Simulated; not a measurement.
# Sc2O2Br2, a composed functional: a self-consistent calculation at fixed positions

Program: an electronic-structure code (development build), plane waves with its own PAW datasets. The cell is a known structure type with other elements put in, at an estimated volume. It was generated, and needn't be a real material.

## Input

Lengths are in Å, energies in eV and positions fractional. Keys for the starting density, mixing and convergence are left out.

```yaml
crystal:
  lattice:
    - [4.046483, 0.0, 0.0]
    - [0.0, 3.385512, 0.0]
    - [0.0, 0.0, 8.757079]
  atoms:
    - { symbol: Sc, position: [0.25, 0.25, 0.102] }
    - { symbol: Sc, position: [0.75, 0.75, 0.898] }
    - { symbol: O, position: [0.25, 0.75, 0.965] }
    - { symbol: O, position: [0.75, 0.25, 0.035] }
    - { symbol: Br, position: [0.25, 0.75, 0.32] }
    - { symbol: Br, position: [0.75, 0.25, 0.68] }
kpoints:
  mp_grid: { grid: [3, 3, 1], shift: [0, 0, 0] }
magnetization:
  spin_polarized: false
scf:
  occupations: { method: fermi_dirac }
hamiltonian:
  pseudopotentials: { kind: paw }
  xc:
    exchange: pbe
    correlation: pbe
    exx: { coeff: 0.232, omega: 0.307 }
basis:
  ecutwfc: 420
```

## Result

The hybrid ran on the mesh above. Its free energy and density were then corrected to a 5×5×2 mesh, by adding the change that a PBE run showed between the two meshes.

- Free energy: -10988.3310 eV per cell, -1831.3885 eV per atom (its zero depends on the PAW datasets)
- Valence electrons: 48
- k-points at the start of the run: 4
- Spin: not polarised

Electrons near each atom are the smooth valence density's integral over a sphere (radii in Å: Sc 1.40, O 0.95, Br 1.40). The spheres may overlap, only waves up to 11 Å⁻¹ are summed, and the values aren't ionic charges.

| Atom | Electrons |
|---|---|
| Sc 1 | 9.98 |
| Sc 2 | 9.98 |
| O 3 | 5.82 |
| O 4 | 5.82 |
| Br 5 | 6.21 |
| Br 6 | 6.21 |

Long-wave Fourier components of the smooth valence density, as the integral over the cell of the density times exp(-iG·r), in electrons:

| h k l | d, Å | Re | Im |
|---|---|---|---|
| 0 0 1 | 8.757 | 22.0 | 0.00 |
| 0 0 2 | 4.378 | 8.25 | 0.00 |
| 1 0 1 | 3.673 | -13.6 | 0.00 |
| 1 0 -1 | 3.673 | 13.6 | 0.00 |
| 0 1 1 | 3.158 | -4.03 | 0.00 |
| 0 1 -1 | 3.158 | 4.03 | 0.00 |
| 1 0 2 | 2.972 | -3.84 | 0.00 |
| 1 0 -2 | 2.972 | 3.84 | 0.00 |
| 0 0 3 | 2.919 | 8.20 | 0.00 |
| 0 1 2 | 2.678 | -17.8 | 0.00 |
| 0 1 -2 | 2.678 | 17.8 | 0.00 |
| 1 1 0 | 2.597 | 1.42 | 0.00 |
| 1 -1 0 | 2.597 | -1.42 | 0.00 |
| 1 1 1 | 2.489 | -2.25 | 0.00 |

This state isn't known to be the ground state.
